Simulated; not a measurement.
# Cm2O2, HSE06: a self-consistent calculation at fixed positions

Program: an electronic-structure code (development build), plane waves with its own PAW datasets. The cell is strained, with displaced atoms. It was generated, and needn't be a real material.

## Input

Lengths are in Å, energies in eV and positions fractional. Keys for the starting density, mixing and convergence are left out.

```yaml
crystal:
  lattice:
    - [-2.629344, -0.026322, 2.602212]
    - [2.670508, 0.05915, 2.643376]
    - [0.085472, 4.997306, 0.032828]
  atoms:
    - { symbol: Cm, position: [0.982825, 0.007048, 0.002683], spin: 7.0 }
    - { symbol: Cm, position: [0.500145, 0.474441, 0.487361], spin: -7.0 }
    - { symbol: O, position: [0.012754, 0.992058, 0.496529] }
    - { symbol: O, position: [0.526693, 0.503173, 0.00614] }
kpoints:
  mp_grid: { grid: [3, 3, 2], shift: [0, 0, 0] }
magnetization:
  spin_polarized: true
scf:
  occupations: { method: fermi_dirac, width: 0.0545 }
hamiltonian:
  pseudopotentials: { kind: paw }
  xc: hse06
basis:
  ecutwfc: 420
```

## Result

The hybrid ran on the mesh above. Its free energy and density were then corrected to a 5×5×4 mesh, by adding the change that a PBE run showed between the two meshes.

- Free energy: -33523.0225 eV per cell, -8380.7556 eV per atom (its zero depends on the PAW datasets)
- Valence electrons: 48
- k-points at the start of the run: 10
- Spin: collinear
- Total spin moment of the cell: about 0.0 μB

Electrons near each atom are the smooth valence density's integral over a sphere (radii in Å: Cm 1.40, O 0.95). The spheres may overlap, only waves up to 11 Å⁻¹ are summed, and the values aren't ionic charges. The spin moments are the program's own, from other spheres that don't overlap.

| Atom | Electrons | Spin moment, μB |
|---|---|---|
| Cm 1 | 15.35 | 6.55 |
| Cm 2 | 15.35 | -6.47 |
| O 3 | 5.62 | 0.01 |
| O 4 | 5.63 | -0.01 |

Long-wave Fourier components of the smooth valence density, as the integral over the cell of the density times exp(-iG·r), in electrons:

| h k l | d, Å | Re | Im |
|---|---|---|---|
| 0 0 1 | 4.995 | 0.04 | -1.67 |
| 0 1 0 | 3.756 | 0.14 | -2.04 |
| 1 0 0 | 3.699 | -0.02 | 1.69 |
| 0 1 1 | 3.050 | 10.1 | 1.66 |
| 1 0 -1 | 2.993 | 10.1 | 1.46 |
| 0 1 -1 | 2.956 | 9.89 | 0.30 |
| 1 0 1 | 2.952 | 9.94 | 2.77 |
| 1 -1 0 | 2.649 | 24.7 | -1.22 |
| 1 1 0 | 2.622 | 24.5 | 0.95 |
| 0 0 2 | 2.498 | 23.1 | 0.82 |
| 1 -1 -1 | 2.373 | 0.12 | 3.10 |
| 1 1 1 | 2.334 | 0.09 | -2.13 |
| 1 1 -1 | 2.310 | -0.03 | -0.36 |
| 1 -1 1 | 2.309 | -0.08 | 1.23 |

This state isn't known to be the ground state. The atoms' spin moments are those before the correction to the finer mesh. An open f shell has many self-consistent states, and a run often ends in a higher one.
